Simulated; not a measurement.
# YRu2Si2, PBE0: a self-consistent calculation at fixed positions

Program: an electronic-structure code (development build), plane waves with its own PAW datasets. The cell is a known structure type with other elements put in, at an estimated volume. It was generated, and needn't be a real material.

## Input

Lengths are in Å, energies in eV and positions fractional. Keys for the starting density, mixing and convergence are left out.

```yaml
crystal:
  lattice:
    - [0.0, 4.113774, 0.0]
    - [4.113774, 0.0, 0.0]
    - [2.056887, 2.056887, -4.789018]
  atoms:
    - { symbol: "Y", position: [0.0, 0.0, 0.0] }
    - { symbol: Ru, position: [0.75, 0.25, 0.5] }
    - { symbol: Ru, position: [0.25, 0.75, 0.5] }
    - { symbol: Si, position: [0.371, 0.371, 0.258] }
    - { symbol: Si, position: [0.629, 0.629, 0.742] }
kpoints:
  mp_grid: { grid: [3, 3, 2], shift: [0, 0, 0] }
magnetization:
  spin_polarized: false
scf:
  occupations: { method: fermi_dirac }
hamiltonian:
  pseudopotentials: { kind: paw }
  xc: pbe0
basis:
  ecutwfc: 420
```

## Result

The hybrid ran on the mesh above. Its free energy and density were then corrected to a 5×5×4 mesh, by adding the change that a PBE run showed between the two meshes.

- Free energy: -16888.7263 eV per cell, -3377.7453 eV per atom (its zero depends on the PAW datasets)
- Valence electrons: 51
- k-points at the start of the run: 8
- Spin: not polarised

Electrons near each atom are the smooth valence density's integral over a sphere (radii in Å: Y 1.40, Ru 1.40, Si 1.40). The spheres may overlap, only waves up to 11 Å⁻¹ are summed, and the values aren't ionic charges.

| Atom | Electrons |
|---|---|
| Y 1 | 8.81 |
| Ru 2 | 15.58 |
| Ru 3 | 15.58 |
| Si 4 | 4.06 |
| Si 5 | 4.06 |

Long-wave Fourier components of the smooth valence density, as its integral over the cell times exp(-iG·r), in electrons:

| h k l | d, Å | Re | Im |
|---|---|---|---|
| 0 0 1 | 4.789 | -18.6 | 0.00 |
| 0 1 0 | 3.780 | 4.10 | 0.00 |
| 0 1 1 | 3.780 | 4.09 | 0.00 |
| 1 0 0 | 3.780 | 4.10 | 0.00 |
| 1 0 1 | 3.780 | 4.09 | 0.00 |
| 1 1 1 | 2.909 | -11.9 | 0.00 |
| 1 -1 0 | 2.909 | -11.8 | 0.00 |
| 0 1 2 | 2.522 | 5.03 | 0.00 |
| 0 1 -1 | 2.522 | 5.04 | 0.00 |
| 1 0 2 | 2.522 | 5.03 | 0.00 |
| 1 0 -1 | 2.522 | 5.04 | 0.00 |
| 1 1 0 | 2.486 | 19.8 | 0.00 |
| 1 1 2 | 2.486 | 19.8 | 0.00 |
| 1 -1 1 | 2.486 | 19.8 | 0.00 |

This state isn't known to be the ground state.
